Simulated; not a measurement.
# O2Eu2ClBe, r2SCAN: a self-consistent calculation at fixed positions

Program: an electronic-structure code (development build), plane waves with its own PAW datasets. The cell is a crystal's, with a point defect. It was generated, and needn't be a real material.

## Input

Lengths are in Å, energies in eV and positions fractional. Keys for the starting density, mixing and convergence are left out.

```yaml
crystal:
  lattice:
    - [3.838739, 0.026112, 0.096433]
    - [0.026112, 3.730633, -0.026548]
    - [0.162846, -0.044832, 6.199484]
  atoms:
    - { symbol: O, position: [0.006883, 0.013351, 0.993113] }
    - { symbol: O, position: [0.500442, 0.485672, 0.00089] }
    - { symbol: Eu, position: [0.003731, 0.506955, 0.173428] }
    - { symbol: Eu, position: [0.493348, 0.002594, 0.835084] }
    - { symbol: Cl, position: [0.004857, 0.508866, 0.634837] }
    - { symbol: Be, position: [0.500873, 0.007903, 0.371752] }
kpoints:
  mp_grid: { grid: [5, 5, 3], shift: [0.0, 0.5, 0.0] }
magnetization:
  spin_polarized: false
scf:
  occupations: { method: fermi_dirac, width: 0.0204 }
  lower_state_search: standard
hamiltonian:
  pseudopotentials: { kind: paw }
  xc: r2scan
basis:
  ecutwfc: 500
```

## Result

- Free energy: -19865.6789 eV per cell, -3310.9465 eV per atom (its zero depends on the PAW datasets)
- Energy extrapolated to zero smearing: -19865.6765 eV per cell
- Valence electrons: 55
- k-points at the start of the run: 38
- Spin: not polarised

Electrons near each atom are the smooth valence density's integral over a sphere (radii in Å: O 0.95, Eu 1.40, Cl 1.28, Be 1.31). The spheres may overlap, only waves up to 11 Å⁻¹ are summed, and the values aren't ionic charges.

| Atom | Electrons |
|---|---|
| O 1 | 5.89 |
| O 2 | 5.89 |
| Eu 3 | 15.14 |
| Eu 4 | 15.22 |
| Cl 5 | 6.32 |
| Be 6 | 1.45 |

Long-wave Fourier components of the smooth valence density, as its integral over the cell times exp(-iG·r), in electrons:

| h k l | d, Å | Re | Im |
|---|---|---|---|
| 0 0 1 | 6.193 | 20.4 | 3.20 |
| 1 0 0 | 3.835 | 3.81 | -1.08 |
| 0 1 0 | 3.730 | -3.66 | -0.34 |
| 1 0 1 | 3.338 | -2.49 | -15.2 |
| 0 1 -1 | 3.216 | 2.25 | -15.6 |
| 1 0 -1 | 3.188 | -2.87 | 13.7 |
| 0 1 1 | 3.174 | 2.96 | 13.8 |
| 0 0 2 | 3.096 | -1.69 | -2.11 |
| 1 1 0 | 2.693 | -12.1 | 0.48 |
| 1 -1 0 | 2.655 | -11.9 | -0.95 |
| 1 1 1 | 2.493 | 2.50 | -1.64 |
| 1 -1 1 | 2.482 | 2.30 | -1.87 |
| 1 0 2 | 2.472 | -0.97 | -15.6 |
| 1 1 -1 | 2.447 | 1.48 | 1.21 |

This state isn't known to be the ground state.
